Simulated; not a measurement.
# MnCoO2, PBEsol: a self-consistent calculation at fixed positions

Program: an electronic-structure code (development build), plane waves with its own PAW datasets. The cell is a known structure type with other elements put in, at an estimated volume. It was generated, and needn't be a real material.

## Input

Lengths are in Å, energies in eV and positions fractional. Keys for the starting density, mixing and convergence are left out.

```yaml
crystal:
  lattice:
    - [1.39567769, 2.41738291, 0.0]
    - [-1.39567769, 2.41738291, 0.0]
    - [0.0, -1.61158894, 5.84762183]
  atoms:
    - { symbol: Mn, position: [0.0, 0.0, 0.0] }
    - { symbol: Co, position: [0.5, 0.5, 0.5] }
    - { symbol: O, position: [0.11215, 0.11215, 0.33645] }
    - { symbol: O, position: [0.88785, 0.88785, 0.66355] }
kpoints:
  mp_grid: { grid: [7, 7, 3], shift: [0.5, 0.5, 0.5] }
magnetization:
  spin_polarized: false
scf:
  occupations: { method: fermi_dirac, width: 0.0838 }
  lower_state_search: "off"
hamiltonian:
  pseudopotentials: { kind: paw }
  xc: pbesol
basis:
  ecutwfc: 420
```

## Result

- Free energy: -10081.1412 eV per cell, -2520.2853 eV per atom (its zero depends on the PAW datasets)
- Energy extrapolated to zero smearing: -10081.0799 eV per cell
- Valence electrons: 44
- k-points at the start of the run: 44
- Spin: not polarised

Electrons near each atom are the smooth valence density's integral over a sphere (radii in Å: Mn 1.40, Co 1.39, O 0.95). The spheres may overlap, only waves up to 11 Å⁻¹ are summed, and the values aren't ionic charges.

| Atom | Electrons |
|---|---|
| Mn 1 | 14.57 |
| Co 2 | 18.39 |
| O 3 | 5.74 |
| O 4 | 5.74 |

Long-wave Fourier components of the smooth valence density, as its integral over the cell times exp(-iG·r), in electrons:

| h k l | d, Å | Re | Im |
|---|---|---|---|
| 0 0 1 | 5.848 | -7.76 | 0.00 |
| 0 0 2 | 2.924 | 18.5 | 0.00 |
| 1 0 0 | 2.395 | 3.36 | 0.00 |
| 0 1 0 | 2.395 | 3.36 | 0.00 |
| 1 1 -1 | 2.395 | 3.39 | 0.00 |
| 1 0 -1 | 2.330 | 20.5 | 0.00 |
| 0 1 -1 | 2.330 | 20.5 | 0.00 |
| 1 1 0 | 2.330 | 20.5 | 0.00 |
| 0 1 1 | 2.117 | 11.8 | 0.00 |
| 1 0 1 | 2.117 | 11.8 | 0.00 |
| 1 1 -2 | 2.117 | 11.8 | 0.00 |
| 1 0 -2 | 1.991 | -7.58 | 0.00 |
| 0 1 -2 | 1.991 | -7.58 | 0.00 |
| 1 1 1 | 1.991 | -7.56 | 0.00 |

This state isn't known to be the ground state.
